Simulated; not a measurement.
# Al4I2La4, a composed functional: a self-consistent calculation at fixed positions

Program: an electronic-structure code (development build), plane waves with its own PAW datasets. The cell matches entry 1535086 of the Crystallography Open Database, at 1.024 times its volume per atom.

## Input

Lengths are in Å, energies in eV and positions fractional. Keys for the starting density, mixing and convergence are left out.

```yaml
crystal:
  lattice:
    - [4.405906, 0.0, 0.0]
    - [-2.202953, 3.815627, 0.0]
    - [0.0, 0.0, 17.742344]
  atoms:
    - { symbol: Al, position: [0.6667, 0.3333, 0.006] }
    - { symbol: Al, position: [0.3334, 0.6667, 0.506] }
    - { symbol: Al, position: [0.6667, 0.3333, 0.494] }
    - { symbol: Al, position: [0.3333, 0.6666, 0.994] }
    - { symbol: I, position: [0.3333, 0.6667, 0.25] }
    - { symbol: I, position: [0.6666, 0.3333, 0.75] }
    - { symbol: La, position: [0.0, 0.0, 0.11982] }
    - { symbol: La, position: [0.0, 0.0, 0.61982] }
    - { symbol: La, position: [0.0, 0.0, 0.38018] }
    - { symbol: La, position: [0.0, 0.0, 0.88018] }
kpoints:
  mp_grid: { grid: [3, 3, 1], shift: [0, 0, 0] }
magnetization:
  spin_polarized: false
scf:
  occupations: { method: methfessel_paxton, width: 0.0215 }
hamiltonian:
  pseudopotentials: { kind: paw }
  xc: { exchange: pbe, correlation: pbe, exx: { coeff: 0.278 } }
total_charge: 1
basis:
  ecutwfc: 420
```

## Result

The hybrid ran on the mesh above. Its free energy and density were then corrected to a 5×5×1 mesh, by adding the change that a PBE run showed between the two meshes.

- Free energy: -42220.4980 eV per cell, -4222.0498 eV per atom (its zero depends on the PAW datasets)
- Valence electrons: 89
- k-points at the start of the run: 5
- Spin: not polarised

Electrons near each atom are the smooth valence density's integral over a sphere (radii in Å: Al 1.40, I 1.40, La 1.40). The spheres may overlap, only waves up to 11 Å⁻¹ are summed, and the values aren't ionic charges.

| Atom | Electrons |
|---|---|
| Al 1 | 2.19 |
| Al 2 | 2.19 |
| Al 3 | 2.19 |
| Al 4 | 2.19 |
| I 5 | 15.12 |
| I 6 | 15.12 |
| La 7 | 8.08 |
| La 8 | 8.08 |
| La 9 | 8.08 |
| La 10 | 8.08 |

Long-wave Fourier components of the smooth valence density, as its integral over the cell times exp(-iG·r), in electrons:

| h k l | d, Å | Re | Im |
|---|---|---|---|
| 0 0 2 | 8.871 | -18.8 | 0.00 |
| 0 0 4 | 4.436 | 5.98 | 0.00 |
| 0 1 0 | 3.816 | 7.69 | 0.00 |
| 1 0 0 | 3.816 | 7.70 | 0.00 |
| 1 -1 0 | 3.816 | 7.70 | 0.00 |
| 0 1 1 | 3.730 | 20.4 | 0.00 |
| 0 1 -1 | 3.730 | -20.4 | 0.00 |
| 1 0 1 | 3.730 | -20.4 | -0.01 |
| 1 0 -1 | 3.730 | 20.4 | 0.01 |
| 1 -1 1 | 3.730 | 20.4 | 0.01 |
| 1 -1 -1 | 3.730 | -20.4 | -0.01 |
| 0 1 2 | 3.505 | 10.9 | 0.00 |
| 0 1 -2 | 3.505 | 10.9 | 0.00 |
| 1 0 2 | 3.505 | 10.9 | 0.00 |

This state isn't known to be the ground state.
